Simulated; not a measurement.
# Ge2Au2La2, LDA: a self-consistent calculation at fixed positions

Program: an electronic-structure code (development build), plane waves with its own PAW datasets. The cell is a known structure type with other elements put in, at an estimated volume, with no exact symmetry. It was generated, and needn't be a real material.

## Input

Lengths are in Å, energies in eV and positions fractional. Keys for the starting density, mixing and convergence are left out.

```yaml
crystal:
  lattice:
    - [2.26322339, 3.92485481, -0.05589127]
    - [-2.21326838, 3.89601284, -0.00285209]
    - [-0.09187897, -0.05875036, 7.71410501]
  atoms:
    - { symbol: Ge, position: [0.289381, 0.320851, 0.46291] }
    - { symbol: Ge, position: [0.721499, 0.598529, 0.981598] }
    - { symbol: Au, position: [0.343314, 0.325098, 0.01837] }
    - { symbol: Au, position: [0.734013, 0.629539, 0.509303] }
    - { symbol: La, position: [0.977923, 0.021266, 0.261559] }
    - { symbol: La, position: [0.044868, 0.003182, 0.744208] }
kpoints:
  mp_grid: { grid: [5, 5, 3], shift: [0.0, 0.5, 0.5] }
magnetization:
  spin_polarized: false
scf:
  occupations: { method: fermi_dirac }
  lower_state_search: "off"
hamiltonian:
  pseudopotentials: { kind: paw }
  xc: lda
basis:
  ecutwfc: 420
```

## Result

- Free energy: -46317.7868 eV per cell, -7719.6311 eV per atom (its zero depends on the PAW datasets)
- Energy extrapolated to zero smearing: -46317.7636 eV per cell
- Valence electrons: 88
- k-points at the start of the run: 38
- Spin: not polarised

Electrons near each atom are the smooth valence density's integral over a sphere (radii in Å: Ge 1.40, Au 1.40, La 1.40). The spheres may overlap, only waves up to 11 Å⁻¹ are summed, and the values aren't ionic charges.

| Atom | Electrons |
|---|---|
| Ge 1 | 13.41 |
| Ge 2 | 13.15 |
| Au 3 | 18.01 |
| Au 4 | 18.14 |
| La 5 | 8.31 |
| La 6 | 8.24 |

Long-wave Fourier components of the smooth valence density, as the integral over the cell of the density times exp(-iG·r), in electrons:

| h k l | d, Å | Re | Im |
|---|---|---|---|
| 0 0 1 | 7.712 | -0.80 | -2.51 |
| 1 1 0 | 3.910 | -18.1 | -3.05 |
| 1 0 0 | 3.905 | -2.64 | 1.64 |
| 0 1 0 | 3.863 | -18.4 | -6.79 |
| 0 0 2 | 3.856 | 36.7 | 3.09 |
| 1 0 -1 | 3.524 | -2.33 | -4.80 |
| 1 1 -1 | 3.508 | -1.09 | 4.06 |
| 0 1 1 | 3.472 | -6.98 | -5.57 |
| 1 1 1 | 3.466 | 11.1 | 6.73 |
| 1 0 1 | 3.445 | -9.32 | -2.69 |
| 0 1 -1 | 3.436 | 3.83 | -5.96 |
| 1 0 -2 | 2.783 | -18.3 | 2.91 |
| 1 1 -2 | 2.766 | -29.4 | 1.02 |
| 0 1 2 | 2.747 | -28.2 | -4.61 |

This state isn't known to be the ground state.
